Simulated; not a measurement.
# Ag2O2Ni, r2SCAN +U: a self-consistent calculation at fixed positions

Program: an electronic-structure code (development build), plane waves with its own PAW datasets. The cell is strained, with displaced atoms. It was generated, and needn't be a real material.

## Input

Lengths are in Å, energies in eV and positions fractional. Keys for the starting density, mixing and convergence are left out.

```yaml
crystal:
  lattice:
    - [2.891293, -0.021454, 0.086743]
    - [-1.464227, 2.48825, -0.04495]
    - [-1.212858, 0.831546, 7.710994]
  atoms:
    - { symbol: Ag, position: [0.245531, 0.81189, 0.616025] }
    - { symbol: Ag, position: [0.866367, 0.272608, 0.351485] }
    - { symbol: O, position: [0.40078, 0.65373, 0.120692] }
    - { symbol: O, position: [0.618547, 0.405486, 0.867478] }
    - { symbol: Ni, position: [0.980487, 0.020223, 0.000988] }
kpoints:
  mp_grid: { grid: [7, 7, 3], shift: [0.5, 0.5, 0.5] }
magnetization:
  spin_polarized: true
scf:
  occupations: { method: cold, width: 0.0291 }
hamiltonian:
  pseudopotentials: { kind: paw }
  xc: r2scan
  hubbard: { projectors: atomic, sites: [{ species: Ni, l: d, u_eff: 6.93 }] }
basis:
  ecutwfc: 500
```

## Result

- Free energy: -22185.3615 eV per cell, -4437.0723 eV per atom (its zero depends on the PAW datasets)
- Energy extrapolated to zero smearing: -22185.3615 eV per cell
- Valence electrons: 68
- k-points at the start of the run: 74
- Spin: collinear
- Total spin moment of the cell: about 1.1 μB

Electrons near each atom are the smooth valence density's integral over a sphere (radii in Å: Ag 1.40, O 0.95, Ni 1.38). The spheres may overlap, only waves up to 11 Å⁻¹ are summed, and the values aren't ionic charges. The spin moments are the program's own, from other spheres that don't overlap.

| Atom | Electrons | Spin moment, μB |
|---|---|---|
| Ag 1 | 18.16 | -0.02 |
| Ag 2 | 18.24 | -0.02 |
| O 3 | 5.80 | -0.13 |
| O 4 | 5.68 | -0.22 |
| Ni 5 | 18.72 | 1.35 |

Eigenvalues of the Hubbard occupation matrices (spin up; spin down):

- Ni 5 3d: 0.89 0.98 1.00 1.00 1.00; 0.22 0.31 1.00 1.00 1.00

Long-wave Fourier components of the smooth valence density, as the integral over the cell of the density times exp(-iG·r), in electrons:

| h k l | d, Å | Re | Im |
|---|---|---|---|
| 0 0 1 | 7.744 | 1.35 | -2.23 |
| 0 0 2 | 3.872 | 12.2 | -0.70 |
| 0 0 3 | 2.581 | 23.5 | 4.45 |
| 1 -1 -1 | 2.482 | 11.9 | 1.70 |
| 1 -1 0 | 2.481 | -6.20 | 4.74 |
| 1 0 0 | 2.478 | 13.6 | -0.92 |
| 0 1 0 | 2.463 | 9.22 | -1.21 |
| 0 1 1 | 2.422 | -5.01 | 1.21 |
| 1 0 -1 | 2.399 | -6.38 | 10.1 |
| 1 0 1 | 2.324 | 12.9 | -0.62 |
| 0 1 -1 | 2.279 | 16.5 | -4.41 |
| 1 -1 -2 | 2.261 | 14.5 | -0.50 |
| 1 -1 1 | 2.260 | 35.1 | 3.96 |
| 0 1 2 | 2.186 | 34.3 | -3.21 |

This state isn't known to be the ground state.
